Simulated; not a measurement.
# Lu, a composed functional: a self-consistent calculation at fixed positions

Program: an electronic-structure code (development build), plane waves with its own PAW datasets. The system is an isolated atom, molecule or cluster in a periodic box.

## Input

Lengths are in Å, energies in eV and positions fractional. Keys for the starting density, mixing and convergence are left out.

```yaml
crystal:
  lattice:
    - [10.535792, 0.0, 0.0]
    - [0.0, 10.535792, 0.0]
    - [0.0, 0.0, 10.535792]
  atoms:
    - { symbol: Lu, position: [0.5, 0.5, 0.5], spin: 1.0 }
kpoints:
  mp_grid: { grid: [1, 1, 1], shift: [0, 0, 0] }
magnetization:
  spin_polarized: true
scf:
  occupations: { method: gaussian, width: 0.0108 }
hamiltonian:
  pseudopotentials: { kind: paw }
  xc:
    exchange: pbe
    correlation: pbe
    exx: [{ coeff: 0.31, omega: 0.742 }, { coeff: 0.045 }]
basis:
  ecutwfc: 420
```

## Result

- Free energy: -14727.6388 eV per cell, -14727.6388 eV per atom (its zero depends on the PAW datasets)
- Valence electrons: 25
- Spin: collinear
- Total spin moment of the cell: about 1.0 μB

Electrons near each atom are the smooth valence density's integral over a sphere (radii in Å: Lu 1.40). The spheres may overlap, only waves up to 11 Å⁻¹ are summed, and the values aren't ionic charges. The spin moments are the program's own, from other spheres that don't overlap.

| Atom | Electrons | Spin moment, μB |
|---|---|---|
| Lu 1 | 22.70 | 1.00 |

Long-wave Fourier components of the smooth valence density, as its integral over the cell times exp(-iG·r), in electrons:

| h k l | d, Å | Re | Im |
|---|---|---|---|
| 0 0 1 | 10.536 | -23.9 | 0.00 |
| 0 1 0 | 10.536 | -24.0 | 0.00 |
| 1 0 0 | 10.536 | -23.9 | 0.00 |
| 0 1 1 | 7.450 | 23.0 | 0.00 |
| 0 1 -1 | 7.450 | 23.0 | 0.00 |
| 1 0 1 | 7.450 | 22.9 | 0.00 |
| 1 0 -1 | 7.450 | 22.9 | 0.00 |
| 1 1 0 | 7.450 | 23.0 | 0.00 |
| 1 -1 0 | 7.450 | 23.0 | 0.00 |
| 1 1 1 | 6.083 | -22.2 | 0.00 |
| 1 1 -1 | 6.083 | -22.2 | 0.00 |
| 1 -1 1 | 6.083 | -22.2 | 0.00 |
| 1 -1 -1 | 6.083 | -22.2 | 0.00 |
| 0 0 2 | 5.268 | 21.4 | 0.00 |

This state isn't known to be the ground state.
